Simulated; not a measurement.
# Rh4Ge3, revPBE with spin-orbit coupling: a self-consistent calculation at fixed positions

Program: an electronic-structure code (development build), plane waves with its own PAW datasets. The cell is a crystal's, with a point defect. It was generated, and needn't be a real material.

## Input

Lengths are in Å, energies in eV and positions fractional. Keys for the starting density, mixing and convergence are left out.

```yaml
crystal:
  lattice:
    - [6.524376, 0.146567, -0.064741]
    - [0.128924, 5.643737, 0.141696]
    - [-0.032471, 0.080792, 3.285127]
  atoms:
    - { symbol: Rh, position: [0.199831, 0.019948, 0.20931], spin: 1, spin_axis: [0.09972, -0.40691, -0.90801] }
    - { symbol: Rh, position: [0.740584, 0.014551, 0.71157], spin: 1, spin_axis: [0.09972, -0.40691, -0.90801] }
    - { symbol: Rh, position: [0.676657, 0.413836, 0.848627], spin: 1, spin_axis: [0.09972, -0.40691, -0.90801] }
    - { symbol: Rh, position: [0.29105, 0.483812, 0.22099], spin: 1, spin_axis: [0.09972, -0.40691, -0.90801] }
    - { symbol: Ge, position: [0.424781, 0.781438, 0.745773] }
    - { symbol: Ge, position: [0.060746, 0.351681, 0.725365] }
    - { symbol: Ge, position: [0.969033, 0.700254, 0.188293] }
kpoints:
  mp_grid: { grid: [3, 3, 6], shift: [0.0, 0.0, 0.0] }
magnetization:
  noncollinear: true
  spin_orbit: true
scf:
  occupations: { method: cold, width: 0.017 }
hamiltonian:
  pseudopotentials: { kind: paw_fr }
  xc: revpbe
basis:
  ecutwfc: 420
```

## Result

- Free energy: -38537.0866 eV per cell, -5505.2981 eV per atom (its zero depends on the PAW datasets)
- Energy extrapolated to zero smearing: -38537.0865 eV per cell
- Valence electrons: 110
- k-points at the start of the run: 54
- Spin: spinor wavefunctions
- Total spin moment of the cell: about (0.0, -0.1, 0.0) μB

Electrons near each atom are the smooth valence density's integral over a sphere (radii in Å: Rh 1.40, Ge 1.40). The spheres may overlap, only waves up to 11 Å⁻¹ are summed, and the values aren't ionic charges. The spin moments are the program's own, under a smooth weight round each atom that overlaps its neighbours', so an atom can show some of a neighbour's spin and they needn't add up to the total.

| Atom | Electrons | Spin moment (x, y, z), μB |
|---|---|---|
| Rh 1 | 16.35 | 0.00, 0.00, 0.00 |
| Rh 2 | 16.12 | -0.02, -0.04, -0.01 |
| Rh 3 | 16.20 | -0.01, -0.05, -0.01 |
| Rh 4 | 16.57 | 0.00, 0.00, 0.00 |
| Ge 5 | 13.15 | 0.00, 0.00, 0.00 |
| Ge 6 | 13.40 | 0.00, 0.00, 0.00 |
| Ge 7 | 13.15 | 0.00, 0.00, 0.00 |

Long-wave Fourier components of the smooth valence density, as its integral over the cell times exp(-iG·r), in electrons:

| h k l | d, Å | Re | Im |
|---|---|---|---|
| 1 0 0 | 6.518 | 6.04 | -8.40 |
| 0 1 0 | 5.634 | -6.67 | 1.60 |
| 1 1 0 | 4.363 | 4.25 | -0.70 |
| 1 -1 0 | 4.169 | -3.93 | 8.83 |
| 0 0 1 | 3.281 | 10.9 | 8.76 |
| 2 0 0 | 3.259 | -15.0 | -6.60 |
| 1 0 -1 | 2.957 | 28.3 | 13.3 |
| 1 0 1 | 2.906 | -27.5 | -13.3 |
| 0 1 1 | 2.900 | 2.40 | 2.87 |
| 2 1 0 | 2.879 | -30.3 | 13.3 |
| 0 2 0 | 2.817 | 15.8 | 13.7 |
| 0 1 -1 | 2.776 | -16.1 | -0.90 |
| 2 -1 0 | 2.767 | 10.6 | -14.7 |
| 1 1 1 | 2.654 | 20.4 | 0.51 |

This state isn't known to be the ground state.
